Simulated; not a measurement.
# B2Pd, r2SCAN: a self-consistent calculation at fixed positions

Program: an electronic-structure code (development build), plane waves with its own PAW datasets. The cell is a known structure type with other elements put in, then strained and with its atoms displaced. It was generated, and needn't be a real material.

## Input

Lengths are in Å, energies in eV and positions fractional. Keys for the starting density, mixing and convergence are left out.

```yaml
crystal:
  lattice:
    - [2.326287, -0.002415, -0.000307]
    - [-0.002415, 2.355304, -0.007595]
    - [-0.000633, -0.015671, 4.875833]
  atoms:
    - { symbol: B, position: [0.507192, 0.461264, 0.288365] }
    - { symbol: B, position: [0.496346, 0.50089, 0.715505] }
    - { symbol: Pd, position: [0.999474, 0.900833, 0.995969] }
kpoints:
  mp_grid: { grid: [8, 8, 4], shift: [0.5, 0.0, 0.0] }
magnetization:
  spin_polarized: false
scf:
  occupations: { method: fermi_dirac, width: 0.0408 }
  lower_state_search: "off"
hamiltonian:
  pseudopotentials: { kind: paw }
  xc: r2scan
basis:
  ecutwfc: 500
```

## Result

- Free energy: -7294.1518 eV per cell, -2431.3839 eV per atom (its zero depends on the PAW datasets)
- Energy extrapolated to zero smearing: -7294.1499 eV per cell
- Valence electrons: 24
- k-points at the start of the run: 128
- Spin: not polarised

Electrons near each atom are the smooth valence density's integral over a sphere (radii in Å: B 1.15, Pd 1.40). The spheres may overlap, only waves up to 11 Å⁻¹ are summed, and the values aren't ionic charges.

| Atom | Electrons |
|---|---|
| B 1 | 2.87 |
| B 2 | 3.00 |
| Pd 3 | 18.98 |

Long-wave Fourier components of the smooth valence density, as its integral over the cell times exp(-iG·r), in electrons:

| h k l | d, Å | Re | Im |
|---|---|---|---|
| 0 0 1 | 4.876 | 14.0 | 0.40 |
| 0 0 2 | 2.438 | 8.14 | 0.54 |
| 0 1 0 | 2.355 | 5.88 | 5.23 |
| 1 0 0 | 2.326 | 7.53 | 0.05 |
| 0 1 -1 | 2.126 | 7.08 | 4.64 |
| 0 1 1 | 2.115 | 6.49 | 4.89 |
| 1 0 -1 | 2.100 | 8.16 | -0.17 |
| 1 0 1 | 2.099 | 8.23 | 0.22 |
| 0 1 -2 | 1.699 | 4.93 | 2.99 |
| 0 1 2 | 1.688 | 4.52 | 3.40 |
| 1 0 -2 | 1.683 | 5.67 | -0.25 |
| 1 0 2 | 1.683 | 5.66 | 0.28 |
| 1 -1 0 | 1.657 | 4.60 | -3.08 |
| 1 1 0 | 1.653 | 4.56 | 3.08 |

This state isn't known to be the ground state.
